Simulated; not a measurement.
# Ti2O4, B3LYP: a self-consistent calculation at fixed positions

Program: an electronic-structure code (development build), plane waves with its own PAW datasets. The cell is strained, with displaced atoms. It was generated, and needn't be a real material.

## Input

Lengths are in Å, energies in eV and positions fractional. Keys for the starting density, mixing and convergence are left out.

```yaml
crystal:
  lattice:
    - [-1.91786288, 1.87561225, 4.74971603]
    - [1.826531, -1.82544713, 4.69347432]
    - [1.95534268, 1.86292693, -4.72977659]
  atoms:
    - { symbol: Ti, position: [0.97793227, 0.01553086, 0.99177751] }
    - { symbol: Ti, position: [0.75589095, 0.23718651, 0.51390593] }
    - { symbol: O, position: [0.15969804, 0.1808341, 0.98846135] }
    - { symbol: O, position: [0.93719184, 0.43979031, 0.51889366] }
    - { symbol: O, position: [0.59154726, 0.05708078, 0.52612987] }
    - { symbol: O, position: [0.8164158, 0.79829484, 0.95621037] }
kpoints:
  mp_grid: { grid: [3, 3, 4], shift: [0, 0, 0] }
magnetization:
  spin_polarized: false
scf:
  occupations: { method: gaussian, width: 0.159 }
hamiltonian:
  pseudopotentials: { kind: paw }
  xc: b3lyp
basis:
  ecutwfc: 420
```

## Result

The hybrid ran on the mesh above. Its free energy and density were then corrected to a 5×5×7 mesh, by adding the change that a BLYP run showed between the two meshes.

- Free energy: -7291.5032 eV per cell, -1215.2505 eV per atom (its zero depends on the PAW datasets)
- Valence electrons: 48
- k-points at the start of the run: 19
- Spin: not polarised

Electrons near each atom are the smooth valence density's integral over a sphere (radii in Å: Ti 1.40, O 0.95). The spheres may overlap, only waves up to 11 Å⁻¹ are summed, and the values aren't ionic charges.

| Atom | Electrons |
|---|---|
| Ti 1 | 13.78 |
| Ti 2 | 12.80 |
| O 3 | 6.04 |
| O 4 | 5.90 |
| O 5 | 6.04 |
| O 6 | 5.99 |

Long-wave Fourier components of the smooth valence density, as its integral over the cell times exp(-iG·r), in electrons:

| h k l | d, Å | Re | Im |
|---|---|---|---|
| 1 1 -1 | 4.721 | 1.26 | -0.58 |
| 1 0 -1 | 3.534 | 14.1 | -12.3 |
| 1 0 0 | 3.489 | 13.2 | 13.9 |
| 0 1 0 | 3.486 | 12.1 | -12.0 |
| 0 1 -1 | 3.462 | 10.4 | 9.36 |
| 0 0 1 | 2.685 | -0.05 | 3.57 |
| 1 -1 0 | 2.632 | -0.08 | 3.21 |
| 2 1 -2 | 2.442 | -2.09 | -0.17 |
| 2 1 -1 | 2.421 | -1.03 | 2.04 |
| 1 2 -1 | 2.396 | -2.36 | -2.32 |
| 1 2 -2 | 2.395 | -1.52 | 1.48 |
| 2 2 -2 | 2.360 | 7.97 | 1.43 |
| 1 1 -2 | 2.340 | 2.71 | 0.60 |
| 1 1 0 | 2.328 | 1.82 | 0.20 |

This state isn't known to be the ground state.
